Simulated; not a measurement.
# P2Tl2Hg8, PBE: a self-consistent calculation at fixed positions

Program: an electronic-structure code (development build), plane waves with its own PAW datasets. The cell is a known structure type with other elements put in, then strained and with its atoms displaced. It was generated, and needn't be a real material.

## Input

Lengths are in Å, energies in eV and positions fractional. Keys for the starting density, mixing and convergence are left out.

```yaml
crystal:
  lattice:
    - [3.324495, 5.048765, 0.050334]
    - [3.32983, -5.052358, 0.028276]
    - [-0.103031, -0.019472, -8.700812]
  atoms:
    - { symbol: P, position: [0.357914, 0.633607, 0.75781] }
    - { symbol: P, position: [0.648647, 0.377319, 0.246439] }
    - { symbol: Tl, position: [0.973619, 0.006549, 0.004632] }
    - { symbol: Tl, position: [0.998841, 0.995302, 0.493845] }
    - { symbol: Hg, position: [0.714857, 0.757408, 0.753842] }
    - { symbol: Hg, position: [0.297661, 0.2334, 0.267169] }
    - { symbol: Hg, position: [0.776761, 0.703491, 0.256267] }
    - { symbol: Hg, position: [0.234973, 0.297339, 0.749465] }
    - { symbol: Hg, position: [0.236645, 0.746982, 0.929508] }
    - { symbol: Hg, position: [0.770637, 0.257094, 0.418401] }
    - { symbol: Hg, position: [0.74853, 0.24396, 0.074427] }
    - { symbol: Hg, position: [0.236514, 0.726441, 0.58295] }
kpoints:
  mp_grid: { grid: [3, 3, 2], shift: [0.0, 0.0, 0.5] }
magnetization:
  spin_polarized: false
scf:
  occupations: { method: fermi_dirac }
  lower_state_search: "off"
hamiltonian:
  pseudopotentials: { kind: paw }
  xc: pbe
basis:
  ecutwfc: 420
```

## Result

- Free energy: -134875.8525 eV per cell, -11239.6544 eV per atom (its zero depends on the PAW datasets)
- Energy extrapolated to zero smearing: -134875.7714 eV per cell
- Valence electrons: 196
- k-points at the start of the run: 9
- Spin: not polarised

Electrons near each atom are the smooth valence density's integral over a sphere (radii in Å: P 1.39, Tl 1.40, Hg 1.40). The spheres may overlap, only waves up to 11 Å⁻¹ are summed, and the values aren't ionic charges.

| Atom | Electrons |
|---|---|
| P 1 | 9.81 |
| P 2 | 9.95 |
| Tl 3 | 11.67 |
| Tl 4 | 11.67 |
| Hg 5 | 19.06 |
| Hg 6 | 19.10 |
| Hg 7 | 19.33 |
| Hg 8 | 19.20 |
| Hg 9 | 19.13 |
| Hg 10 | 19.19 |
| Hg 11 | 19.28 |
| Hg 12 | 19.22 |

Long-wave Fourier components of the smooth valence density, as its integral over the cell times exp(-iG·r), in electrons:

| h k l | d, Å | Re | Im |
|---|---|---|---|
| 0 0 1 | 8.699 | -0.97 | -0.97 |
| 0 1 0 | 5.559 | 5.66 | 0.00 |
| 1 0 0 | 5.553 | 17.1 | 2.07 |
| 1 -1 0 | 5.051 | 14.3 | 0.53 |
| 1 0 -1 | 4.729 | -38.3 | 3.25 |
| 0 1 -1 | 4.721 | 39.1 | 4.09 |
| 0 1 1 | 4.648 | -33.2 | -1.38 |
| 1 0 1 | 4.634 | 34.2 | 2.37 |
| 1 -1 -1 | 4.376 | 25.7 | -0.08 |
| 1 -1 1 | 4.359 | -31.6 | 1.46 |
| 0 0 2 | 4.349 | -14.5 | 4.97 |
| 1 0 -2 | 3.462 | 24.7 | -0.18 |
| 0 1 -2 | 3.455 | 21.3 | -1.00 |
| 0 1 2 | 3.397 | 26.2 | 0.45 |

This state isn't known to be the ground state.
